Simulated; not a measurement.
# H4Y8N4, PBE: a self-consistent calculation at fixed positions

Program: an electronic-structure code (development build), plane waves with its own PAW datasets. The cell is a known structure type with other elements put in, then strained and with its atoms displaced. It was generated, and needn't be a real material.

## Input

Lengths are in Å, energies in eV and positions fractional. Keys for the starting density, mixing and convergence are left out.

```yaml
crystal:
  lattice:
    - [0.164211, 5.217467, 5.077477]
    - [5.201562, 0.150979, 5.090709]
    - [5.163728, 5.192865, 0.188814]
  atoms:
    - { symbol: H, position: [0.020376, 0.035341, 0.979832] }
    - { symbol: H, position: [0.508732, 0.970932, 0.003677] }
    - { symbol: H, position: [0.976333, 0.0075, 0.496588] }
    - { symbol: H, position: [0.007903, 0.474924, 0.023849] }
    - { symbol: "Y", position: [0.244645, 0.266529, 0.261187] }
    - { symbol: "Y", position: [0.244482, 0.785927, 0.734849] }
    - { symbol: "Y", position: [0.2546, 0.233477, 0.761107] }
    - { symbol: "Y", position: [0.734569, 0.266329, 0.734988] }
    - { symbol: "Y", position: [0.716191, 0.287839, 0.235517] }
    - { symbol: "Y", position: [0.747099, 0.770244, 0.756172] }
    - { symbol: "Y", position: [0.254362, 0.754335, 0.233131] }
    - { symbol: "Y", position: [0.738032, 0.751637, 0.26357] }
    - { symbol: "N", position: [0.514651, 0.532101, 0.44594] }
    - { symbol: "N", position: [0.077003, 0.457993, 0.498135] }
    - { symbol: "N", position: [0.480589, 0.536589, 0.977056] }
    - { symbol: "N", position: [0.512208, 0.014372, 0.503252] }
kpoints:
  mp_grid: { grid: [3, 3, 3], shift: [0.0, 0.0, 0.0] }
magnetization:
  spin_polarized: false
scf:
  occupations: { method: fermi_dirac }
  lower_state_search: "off"
hamiltonian:
  pseudopotentials: { kind: paw }
  xc: pbe
basis:
  ecutwfc: 420
```

## Result

- Free energy: -32402.2703 eV per cell, -2025.1419 eV per atom (its zero depends on the PAW datasets)
- Energy extrapolated to zero smearing: -32402.1483 eV per cell
- Valence electrons: 112
- k-points at the start of the run: 14
- Spin: not polarised

Electrons near each atom are the smooth valence density's integral over a sphere (radii in Å: H 0.66, Y 1.40, N 1.02). The spheres may overlap, only waves up to 11 Å⁻¹ are summed, and the values aren't ionic charges.

| Atom | Electrons |
|---|---|
| H 1 | 0.64 |
| H 2 | 0.63 |
| H 3 | 0.62 |
| H 4 | 0.61 |
| Y 5 | 9.01 |
| Y 6 | 8.92 |
| Y 7 | 9.02 |
| Y 8 | 8.88 |
| Y 9 | 8.99 |
| Y 10 | 8.93 |
| Y 11 | 9.00 |
| Y 12 | 8.97 |
| N 13 | 4.75 |
| N 14 | 4.74 |
| N 15 | 4.71 |
| N 16 | 4.73 |

Long-wave Fourier components of the smooth valence density, as its integral over the cell times exp(-iG·r), in electrons:

| h k l | d, Å | Re | Im |
|---|---|---|---|
| 1 1 1 | 6.051 | 8.55 | -2.31 |
| 0 1 0 | 5.818 | -6.63 | 0.23 |
| 1 0 0 | 5.796 | -11.3 | -2.16 |
| 0 0 1 | 5.755 | -7.54 | -0.85 |
| 1 0 1 | 5.126 | 0.19 | 2.21 |
| 0 1 1 | 5.096 | 0.14 | 8.03 |
| 1 1 0 | 4.985 | -0.15 | -2.38 |
| 1 1 2 | 3.658 | -0.34 | -2.78 |
| 2 1 1 | 3.636 | -1.14 | -4.44 |
| 1 2 1 | 3.636 | -0.30 | -2.35 |
| 1 -1 0 | 3.572 | 1.71 | 0.99 |
| 0 1 -1 | 3.514 | -0.65 | -3.89 |
| 1 0 -1 | 3.495 | 0.24 | -1.54 |
| 2 1 2 | 3.144 | -2.80 | -0.03 |

This state isn't known to be the ground state.
